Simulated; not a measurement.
# TbRu3B2, a composed functional: a self-consistent calculation at fixed positions

Program: an electronic-structure code (development build), plane waves with its own PAW datasets. The cell is strained, with displaced atoms. It was generated, and needn't be a real material.

## Input

Lengths are in Å, energies in eV and positions fractional. Keys for the starting density, mixing and convergence are left out.

```yaml
crystal:
  lattice:
    - [5.566943, 0.036203, 0.001086]
    - [-2.752119, 4.799671, -0.015668]
    - [0.000595, -0.009567, 3.052312]
  atoms:
    - { symbol: Tb, position: [0.957487, 0.961747, 0.004953] }
    - { symbol: Ru, position: [0.467905, 0.943409, 0.391963] }
    - { symbol: Ru, position: [0.504923, 0.464432, 0.561215] }
    - { symbol: Ru, position: [0.953683, 0.482951, 0.539628] }
    - { symbol: B, position: [0.294067, 0.573508, 0.045879] }
    - { symbol: B, position: [0.683984, 0.395795, 0.967889] }
kpoints:
  mp_grid: { grid: [4, 4, 6], shift: [0.5, 0.0, 0.0] }
magnetization:
  spin_polarized: false
scf:
  occupations: { method: fermi_dirac }
  lower_state_search: "off"
hamiltonian:
  pseudopotentials: { kind: paw }
  xc: { exchange: rpbe, correlation: pbe }
basis:
  ecutwfc: 420
```

## Result

- Free energy: -27921.3109 eV per cell, -4653.5518 eV per atom (its zero depends on the PAW datasets)
- Energy extrapolated to zero smearing: -27920.9012 eV per cell
- Valence electrons: 73
- k-points at the start of the run: 48
- Spin: not polarised

Electrons near each atom are the smooth valence density's integral over a sphere (radii in Å: Tb 1.40, Ru 1.40, B 1.15). The spheres may overlap, only waves up to 11 Å⁻¹ are summed, and the values aren't ionic charges.

| Atom | Electrons |
|---|---|
| Tb 1 | 16.99 |
| Ru 2 | 15.16 |
| Ru 3 | 15.93 |
| Ru 4 | 15.69 |
| B 5 | 3.02 |
| B 6 | 3.98 |

Long-wave Fourier components of the smooth valence density, as its integral over the cell times exp(-iG·r), in electrons:

| h k l | d, Å | Re | Im |
|---|---|---|---|
| 1 0 0 | 4.847 | -0.09 | 5.52 |
| 0 1 0 | 4.817 | -2.34 | 3.56 |
| 1 -1 0 | 4.793 | 1.24 | -3.25 |
| 0 0 1 | 3.052 | -11.6 | -0.46 |
| 1 1 0 | 2.798 | 4.30 | -1.05 |
| 2 -1 0 | 2.783 | 5.15 | 2.12 |
| 1 -2 0 | 2.766 | 5.39 | 6.79 |
| 1 0 -1 | 2.586 | 17.7 | -2.15 |
| 0 1 -1 | 2.586 | 14.5 | 12.8 |
| 1 0 1 | 2.580 | 13.3 | 5.02 |
| 1 -1 1 | 2.579 | 19.1 | 8.48 |
| 0 1 1 | 2.571 | 20.7 | -7.62 |
| 1 -1 -1 | 2.571 | 14.0 | -3.17 |
| 2 0 0 | 2.424 | 27.9 | 11.5 |

This state isn't known to be the ground state.
